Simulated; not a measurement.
# FeCN2Pr2Ge4Au4, PBE: a self-consistent calculation at fixed positions

Program: an electronic-structure code (development build), plane waves with its own PAW datasets. The cell is a stack of two films. It was generated, and needn't be a real material.

## Input

Lengths are in Å, energies in eV and positions fractional. Keys for the starting density, mixing and convergence are left out.

```yaml
crystal:
  lattice:
    - [3.8092, 0.083118, -0.007114]
    - [2.017435, 5.288519, -0.005839]
    - [-0.023838, -0.005632, 12.881365]
  atoms:
    - { symbol: Fe, position: [0.36398, 0.051487, 0.035654] }
    - { symbol: C, position: [0.663724, 0.49191, 0.122145] }
    - { symbol: "N", position: [0.527808, 0.740543, 0.139552] }
    - { symbol: "N", position: [0.772934, 0.24996, 0.108634] }
    - { symbol: Pr, position: [0.634427, 0.900402, 0.408977] }
    - { symbol: Pr, position: [0.478487, 0.197831, 0.795213] }
    - { symbol: Ge, position: [0.985503, 0.229463, 0.55982] }
    - { symbol: Ge, position: [0.813001, 0.543934, 0.940938] }
    - { symbol: Ge, position: [0.312475, 0.560526, 0.260683] }
    - { symbol: Ge, position: [0.165221, 0.856297, 0.642629] }
    - { symbol: Au, position: [0.931306, 0.324312, 0.311127] }
    - { symbol: Au, position: [0.777613, 0.629686, 0.698427] }
    - { symbol: Au, position: [0.353319, 0.469187, 0.508585] }
    - { symbol: Au, position: [0.192536, 0.777918, 0.891965] }
kpoints:
  mp_grid: { grid: [5, 4, 2], shift: [0.5, 0.0, 0.5] }
magnetization:
  spin_polarized: false
scf:
  occupations: { method: fermi_dirac }
  lower_state_search: "off"
hamiltonian:
  pseudopotentials: { kind: paw }
  xc: pbe
basis:
  ecutwfc: 420
```

## Result

- Free energy: -89140.1402 eV per cell, -6367.1529 eV per atom (its zero depends on the PAW datasets)
- Energy extrapolated to zero smearing: -89139.5732 eV per cell
- Valence electrons: 188
- k-points at the start of the run: 20
- Spin: not polarised

Electrons near each atom are the smooth valence density's integral over a sphere (radii in Å: Fe 1.40, C 1.06, N 1.02, Pr 1.40, Ge 1.40, Au 1.40). The spheres may overlap, only waves up to 11 Å⁻¹ are summed, and the values aren't ionic charges.

| Atom | Electrons |
|---|---|
| Fe 1 | 15.22 |
| C 2 | 4.90 |
| N 3 | 5.08 |
| N 4 | 5.08 |
| Pr 5 | 10.40 |
| Pr 6 | 10.41 |
| Ge 7 | 13.41 |
| Ge 8 | 13.12 |
| Ge 9 | 13.24 |
| Ge 10 | 13.48 |
| Au 11 | 18.04 |
| Au 12 | 18.09 |
| Au 13 | 18.08 |
| Au 14 | 18.08 |

Long-wave Fourier components of the smooth valence density, as its integral over the cell times exp(-iG·r), in electrons:

| h k l | d, Å | Re | Im |
|---|---|---|---|
| 0 0 1 | 12.881 | -8.19 | 12.1 |
| 0 0 2 | 6.441 | 7.01 | 1.91 |
| 0 1 0 | 5.243 | -24.2 | 7.24 |
| 0 1 -1 | 4.858 | 35.0 | 3.95 |
| 0 1 1 | 4.855 | -9.63 | 21.2 |
| 0 0 3 | 4.294 | 15.1 | 20.2 |
| 0 1 -2 | 4.068 | 15.2 | -1.66 |
| 0 1 2 | 4.065 | 9.98 | -14.1 |
| 1 1 0 | 3.629 | 5.20 | -23.9 |
| 1 0 0 | 3.529 | 3.08 | -11.2 |
| 1 1 -1 | 3.496 | -6.02 | -8.05 |
| 1 1 1 | 3.489 | -12.5 | -12.6 |
| 1 0 -1 | 3.407 | -11.9 | -7.66 |
| 1 0 1 | 3.401 | -10.9 | 8.45 |

This state isn't known to be the ground state.
